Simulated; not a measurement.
# K2Ag2Hf2S6, a composed functional: a self-consistent calculation at fixed positions

Program: an electronic-structure code (development build), plane waves with its own PAW datasets. The cell is a known structure type with other elements put in, at an estimated volume. It was generated, and needn't be a real material.

## Input

Lengths are in Å, energies in eV and positions fractional. Keys for the starting density, mixing and convergence are left out.

```yaml
crystal:
  lattice:
    - [3.806176, 0.0, 0.0]
    - [1.903088, -7.173571, 0.0]
    - [0.0, 0.0, -10.000299]
  atoms:
    - { symbol: K, position: [0.7447, 0.5106, 0.75] }
    - { symbol: K, position: [0.2553, 0.4894, 0.25] }
    - { symbol: Ag, position: [0.4613, 0.0774, 0.75] }
    - { symbol: Ag, position: [0.5387, 0.9226, 0.25] }
    - { symbol: Hf, position: [0.0, 0.0, 0.0] }
    - { symbol: Hf, position: [0.0, 0.0, 0.5] }
    - { symbol: S, position: [0.063, 0.874, 0.75] }
    - { symbol: S, position: [0.937, 0.126, 0.25] }
    - { symbol: S, position: [0.378, 0.244, 0.9515] }
    - { symbol: S, position: [0.622, 0.756, 0.4515] }
    - { symbol: S, position: [0.622, 0.756, 0.0485] }
    - { symbol: S, position: [0.378, 0.244, 0.5485] }
kpoints:
  mp_grid: { grid: [5, 3, 2], shift: [0.5, 0.0, 0.5] }
magnetization:
  spin_polarized: false
scf:
  occupations: { method: fermi_dirac }
  lower_state_search: "off"
hamiltonian:
  pseudopotentials: { kind: paw }
  xc: { exchange: r2scan, correlation: pbesol }
basis:
  ecutwfc: 500
```

## Result

- Free energy: -55274.2870 eV per cell, -4606.1906 eV per atom (its zero depends on the PAW datasets)
- Energy extrapolated to zero smearing: -55274.2869 eV per cell
- Valence electrons: 144
- k-points at the start of the run: 8
- Spin: not polarised

Electrons near each atom are the smooth valence density's integral over a sphere (radii in Å: K 1.40, Ag 1.40, Hf 1.40, S 1.32). The spheres may overlap, only waves up to 11 Å⁻¹ are summed, and the values aren't ionic charges.

| Atom | Electrons |
|---|---|
| K 1 | 7.83 |
| K 2 | 7.83 |
| Ag 3 | 18.50 |
| Ag 4 | 18.50 |
| Hf 5 | 23.73 |
| Hf 6 | 23.73 |
| S 7 | 5.58 |
| S 8 | 5.58 |
| S 9 | 5.50 |
| S 10 | 5.50 |
| S 11 | 5.50 |
| S 12 | 5.50 |

Long-wave Fourier components of the smooth valence density, as its integral over the cell times exp(-iG·r), in electrons:

| h k l | d, Å | Re | Im |
|---|---|---|---|
| 0 1 0 | 7.174 | 70.9 | 0.00 |
| 0 1 1 | 5.829 | 13.6 | 0.00 |
| 0 1 -1 | 5.829 | -13.6 | 0.00 |
| 0 0 2 | 5.000 | 3.32 | 0.00 |
| 0 1 2 | 4.102 | 21.5 | 0.00 |
| 0 1 -2 | 4.102 | 21.5 | 0.00 |
| 1 0 0 | 3.679 | 6.76 | 0.00 |
| 1 1 0 | 3.679 | 6.76 | 0.00 |
| 0 2 0 | 3.587 | 51.6 | 0.00 |
| 1 0 1 | 3.453 | 0.65 | 0.00 |
| 1 0 -1 | 3.453 | -0.65 | 0.00 |
| 1 1 1 | 3.453 | -0.65 | 0.00 |
| 1 1 -1 | 3.453 | 0.65 | 0.00 |
| 0 2 1 | 3.376 | 17.9 | 0.00 |

This state isn't known to be the ground state.
